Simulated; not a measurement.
# Sb12Co4, a composed functional: a self-consistent calculation at fixed positions

Program: an electronic-structure code (development build), plane waves with its own PAW datasets. The cell is a slab in vacuum. It was generated, and needn't be a real material.

## Input

Lengths are in Å, energies in eV and positions fractional. Keys for the starting density, mixing and convergence are left out.

```yaml
crystal:
  lattice:
    - [7.880712, 0.0, 0.0]
    - [-2.556102, 7.453777, 0.0]
    - [0.0, 0.0, 22.4413874]
  atoms:
    - { symbol: Sb, position: [0.206105, 0.772879, 0.42543066] }
    - { symbol: Sb, position: [0.84696, 0.104488, 0.62123554] }
    - { symbol: Sb, position: [0.537167, 0.460174, 0.42837348] }
    - { symbol: Sb, position: [0.357556, 0.608866, 0.52488525] }
    - { symbol: Sb, position: [0.001453, 0.611668, 0.61366307] }
    - { symbol: Sb, position: [0.859336, 0.784906, 0.52503035] }
    - { symbol: Sb, position: [0.202737, 0.117157, 0.52590278] }
    - { symbol: Sb, position: [0.338695, 0.937301, 0.61432481] }
    - { symbol: Sb, position: [0.116665, 0.195403, 0.37876446] }
    - { symbol: Sb, position: [0.805006, 0.889157, 0.38054403] }
    - { symbol: Sb, position: [0.634117, 0.044492, 0.47331499] }
    - { symbol: Sb, position: [0.939941, 0.361609, 0.47365879] }
    - { symbol: Co, position: [0.365147, 0.119765, 0.43014043] }
    - { symbol: Co, position: [0.603264, 0.854989, 0.57185488] }
    - { symbol: Co, position: [0.854396, 0.619209, 0.42770038] }
    - { symbol: Co, position: [0.103955, 0.360023, 0.57094838] }
kpoints:
  mp_grid: { grid: [3, 3, 1], shift: [0.5, 0.5, 0.0] }
magnetization:
  spin_polarized: false
scf:
  occupations: { method: fermi_dirac }
  lower_state_search: "off"
hamiltonian:
  pseudopotentials: { kind: paw }
  xc: { exchange: { rpbe: 0.1, pbe: 0.9 }, correlation: pbe }
efield:
  axis: 3
  dipole_correction: true
  amplitude: -0.083
basis:
  ecutwfc: 420
```

## Result

- Free energy: -98326.8069 eV per cell, -6145.4254 eV per atom (its zero depends on the PAW datasets)
- Energy extrapolated to zero smearing: -98326.5969 eV per cell
- Valence electrons: 248
- k-points at the start of the run: 5
- Spin: not polarised

Electrons near each atom are the smooth valence density's integral over a sphere (radii in Å: Sb 1.40, Co 1.39). The spheres may overlap, only waves up to 11 Å⁻¹ are summed, and the values aren't ionic charges.

| Atom | Electrons |
|---|---|
| Sb 1 | 13.01 |
| Sb 2 | 13.00 |
| Sb 3 | 13.08 |
| Sb 4 | 13.11 |
| Sb 5 | 13.05 |
| Sb 6 | 13.13 |
| Sb 7 | 13.12 |
| Sb 8 | 13.05 |
| Sb 9 | 13.06 |
| Sb 10 | 13.08 |
| Sb 11 | 13.11 |
| Sb 12 | 13.10 |
| Co 13 | 16.76 |
| Co 14 | 16.80 |
| Co 15 | 16.84 |
| Co 16 | 16.78 |

Long-wave Fourier components of the smooth valence density, as its integral over the cell times exp(-iG·r), in electrons:

| h k l | d, Å | Re | Im |
|---|---|---|---|
| 0 0 1 | 22.441 | -215 | -1.57 |
| 0 0 2 | 11.221 | 133 | 4.51 |
| 0 0 3 | 7.481 | -38.5 | -8.70 |
| 1 0 0 | 7.455 | 26.0 | -4.07 |
| 0 1 0 | 7.454 | 22.9 | 10.6 |
| 1 0 1 | 7.074 | -16.0 | 7.94 |
| 1 0 -1 | 7.074 | -21.9 | 0.54 |
| 0 1 1 | 7.074 | -22.3 | -6.09 |
| 0 1 -1 | 7.074 | -10.3 | -12.5 |
| 1 -1 0 | 6.413 | 2.47 | 12.2 |
| 1 0 2 | 6.209 | -3.09 | -11.2 |
| 1 0 -2 | 6.209 | 8.24 | 2.74 |
| 0 1 2 | 6.209 | 10.5 | -0.15 |
| 0 1 -2 | 6.209 | -8.72 | 11.5 |

This state isn't known to be the ground state.
